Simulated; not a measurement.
# CSi3, r2SCAN: a self-consistent calculation at fixed positions

Program: an electronic-structure code (development build), plane waves with its own PAW datasets. The system is an isolated atom, molecule or cluster in a periodic box.

## Input

Lengths are in Å, energies in eV and positions fractional. Keys for the starting density, mixing and convergence are left out.

```yaml
crystal:
  lattice:
    - [9.926986, 0.0, 0.0]
    - [0.0, 10.918394, 0.0]
    - [0.0, 0.0, 10.030809]
  atoms:
    - { symbol: C, position: [0.439682252, 0.501442658, 0.500394936] }
    - { symbol: Si, position: [0.405201012, 0.368408125, 0.596644015] }
    - { symbol: Si, position: [0.594798988, 0.466838831, 0.401007041] }
    - { symbol: Si, position: [0.476974465, 0.631591875, 0.598992959] }
kpoints:
  mp_grid: { grid: [1, 1, 1], shift: [0.0, 0.0, 0.0] }
magnetization:
  spin_polarized: false
scf:
  occupations: { method: fermi_dirac }
  lower_state_search: "off"
hamiltonian:
  pseudopotentials: { kind: paw }
  xc: r2scan
basis:
  ecutwfc: 500
```

## Result

- Free energy: -2160.4992 eV per cell, -540.1248 eV per atom (its zero depends on the PAW datasets)
- Energy extrapolated to zero smearing: -2160.3922 eV per cell
- Valence electrons: 16
- k-points at the start of the run: 1
- Spin: not polarised

Electrons near each atom are the smooth valence density's integral over a sphere (radii in Å: C 1.06, Si 1.40). The spheres may overlap, only waves up to 11 Å⁻¹ are summed, and the values aren't ionic charges.

| Atom | Electrons |
|---|---|
| C 1 | 4.10 |
| Si 2 | 3.24 |
| Si 3 | 3.07 |
| Si 4 | 3.26 |

Long-wave Fourier components of the smooth valence density, as its integral over the cell times exp(-iG·r), in electrons:

| h k l | d, Å | Re | Im |
|---|---|---|---|
| 0 1 0 | 10.918 | -12.2 | -0.71 |
| 0 0 1 | 10.031 | -12.5 | 1.99 |
| 1 0 0 | 9.927 | -12.8 | -1.86 |
| 0 1 1 | 7.387 | 9.35 | -0.07 |
| 0 1 -1 | 7.387 | 10.2 | 1.11 |
| 1 1 0 | 7.345 | 9.22 | 1.30 |
| 1 -1 0 | 7.345 | 10.4 | 0.97 |
| 1 0 1 | 7.056 | 12.4 | -0.10 |
| 1 0 -1 | 7.056 | 7.85 | 3.49 |
| 1 1 1 | 5.926 | -8.68 | -1.39 |
| 1 1 -1 | 5.926 | -6.37 | -1.23 |
| 1 -1 1 | 5.926 | -10.6 | 0.33 |
| 1 -1 -1 | 5.926 | -6.22 | -2.41 |
| 0 2 0 | 5.459 | 5.32 | 0.93 |

This state isn't known to be the ground state.
